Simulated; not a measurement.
# Al6Pt6, a composed functional: a self-consistent calculation at fixed positions

Program: an electronic-structure code (development build), plane waves with its own PAW datasets. The cell is a slab in vacuum. It was generated, and needn't be a real material.

## Input

Lengths are in Å, energies in eV and positions fractional. Keys for the starting density, mixing and convergence are left out.

```yaml
crystal:
  lattice:
    - [2.66846, 0.0, 0.0]
    - [-0.005981, 3.432069, 0.0]
    - [0.0, 0.0, 31.68008786]
  atoms:
    - { symbol: Al, position: [0.973586, 0.000528, 0.26830734] }
    - { symbol: Al, position: [0.038388, 0.980118, 0.35160398] }
    - { symbol: Al, position: [0.972227, 0.022879, 0.43835678] }
    - { symbol: Al, position: [0.040177, 0.989313, 0.52386333] }
    - { symbol: Al, position: [0.9997, 0.001678, 0.60770537] }
    - { symbol: Al, position: [0.985371, 0.003622, 0.69301266] }
    - { symbol: Pt, position: [0.507596, 0.49671, 0.31055945] }
    - { symbol: Pt, position: [0.540364, 0.491418, 0.39400726] }
    - { symbol: Pt, position: [0.483022, 0.481231, 0.48102546] }
    - { symbol: Pt, position: [0.535093, 0.449925, 0.56127218] }
    - { symbol: Pt, position: [0.461528, 0.502714, 0.64875504] }
    - { symbol: Pt, position: [0.522406, 0.49572, 0.73169266] }
kpoints:
  mp_grid: { grid: [7, 5, 1], shift: [0.5, 0.0, 0.0] }
magnetization:
  spin_polarized: false
scf:
  occupations: { method: fermi_dirac }
  lower_state_search: "off"
hamiltonian:
  pseudopotentials: { kind: paw }
  xc: { exchange: { b88: 0.68, pbe: 0.32 }, correlation: lda }
efield:
  axis: 3
  dipole_correction: true
basis:
  ecutwfc: 420
```

## Result

- Free energy: -79166.3141 eV per cell, -6597.1928 eV per atom (its zero depends on the PAW datasets)
- Energy extrapolated to zero smearing: -79166.2266 eV per cell
- Valence electrons: 126
- k-points at the start of the run: 18
- Spin: not polarised

Electrons near each atom are the smooth valence density's integral over a sphere (radii in Å: Al 1.40, Pt 1.40). The spheres may overlap, only waves up to 11 Å⁻¹ are summed, and the values aren't ionic charges.

| Atom | Electrons |
|---|---|
| Al 1 | 2.38 |
| Al 2 | 3.03 |
| Al 3 | 2.94 |
| Al 4 | 3.20 |
| Al 5 | 2.94 |
| Al 6 | 2.96 |
| Pt 7 | 17.63 |
| Pt 8 | 17.64 |
| Pt 9 | 17.70 |
| Pt 10 | 17.74 |
| Pt 11 | 17.64 |
| Pt 12 | 17.27 |

Long-wave Fourier components of the smooth valence density, as its integral over the cell times exp(-iG·r), in electrons:

| h k l | d, Å | Re | Im |
|---|---|---|---|
| 0 0 1 | 31.680 | -78.9 | 7.74 |
| 0 0 2 | 15.840 | -1.54 | 0.20 |
| 0 0 3 | 10.560 | 25.2 | -7.87 |
| 0 0 4 | 7.920 | 2.82 | -1.21 |
| 0 0 5 | 6.336 | -16.9 | 10.5 |
| 0 0 6 | 5.280 | 1.15 | -1.58 |
| 0 0 7 | 4.526 | 8.19 | -8.00 |
| 0 0 8 | 3.960 | 1.78 | -3.59 |
| 0 0 9 | 3.520 | -7.30 | 16.3 |
| 0 1 0 | 3.432 | -67.2 | -6.30 |
| 0 1 1 | 3.412 | 42.9 | -0.79 |
| 0 1 -1 | 3.412 | 41.3 | 11.8 |
| 0 1 2 | 3.354 | -0.15 | -4.45 |
| 0 1 -2 | 3.354 | 2.58 | -3.24 |

This state isn't known to be the ground state.
